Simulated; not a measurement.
# SbPt3, r2SCAN: a self-consistent calculation at fixed positions

Program: an electronic-structure code (development build), plane waves with its own PAW datasets. The cell is a known structure type with other elements put in, then strained and with its atoms displaced. It was generated, and needn't be a real material.

## Input

Lengths are in Å, energies in eV and positions fractional. Keys for the starting density, mixing and convergence are left out.

```yaml
crystal:
  lattice:
    - [4.10062, -0.00709, 0.012243]
    - [-0.00709, 4.110087, -0.016618]
    - [0.012243, -0.016618, 4.094517]
  atoms:
    - { symbol: Sb, position: [0.030326, 0.995148, 0.973265] }
    - { symbol: Pt, position: [0.991426, 0.489213, 0.525509] }
    - { symbol: Pt, position: [0.504177, 0.03485, 0.465404] }
    - { symbol: Pt, position: [0.483657, 0.46242, 0.979923] }
kpoints:
  mp_grid: { grid: [5, 5, 5], shift: [0.0, 0.0, 0.0] }
magnetization:
  spin_polarized: false
scf:
  occupations: { method: fermi_dirac, width: 0.1367 }
  lower_state_search: "off"
hamiltonian:
  pseudopotentials: { kind: paw }
  xc: r2scan
basis:
  ecutwfc: 500
```

## Result

- Free energy: -44109.6296 eV per cell, -11027.4074 eV per atom (its zero depends on the PAW datasets)
- Energy extrapolated to zero smearing: -44109.5319 eV per cell
- Valence electrons: 69
- k-points at the start of the run: 63
- Spin: not polarised

Electrons near each atom are the smooth valence density's integral over a sphere (radii in Å: Sb 1.40, Pt 1.40). The spheres may overlap, only waves up to 11 Å⁻¹ are summed, and the values aren't ionic charges.

| Atom | Electrons |
|---|---|
| Sb 1 | 13.13 |
| Pt 2 | 17.04 |
| Pt 3 | 17.05 |
| Pt 4 | 17.08 |

Long-wave Fourier components of the smooth valence density, as the integral over the cell of the density times exp(-iG·r), in electrons:

| h k l | d, Å | Re | Im |
|---|---|---|---|
| 0 1 0 | 4.110 | -2.66 | -6.75 |
| 1 0 0 | 4.101 | -2.88 | -2.38 |
| 0 0 1 | 4.094 | -2.50 | 2.78 |
| 0 1 -1 | 2.913 | -1.30 | 4.55 |
| 1 -1 0 | 2.908 | -2.10 | -5.18 |
| 1 0 1 | 2.906 | -1.85 | 0.56 |
| 1 1 0 | 2.898 | -2.31 | 3.45 |
| 0 1 1 | 2.889 | -1.50 | -3.04 |
| 1 0 -1 | 2.889 | -2.57 | -7.57 |
| 1 -1 1 | 2.382 | 31.4 | 1.44 |
| 1 1 -1 | 2.367 | 30.2 | -1.86 |
| 1 1 1 | 2.364 | 31.0 | 3.24 |
| 1 -1 -1 | 2.360 | 31.0 | -3.77 |
| 0 2 0 | 2.055 | 24.7 | 1.48 |

This state isn't known to be the ground state.
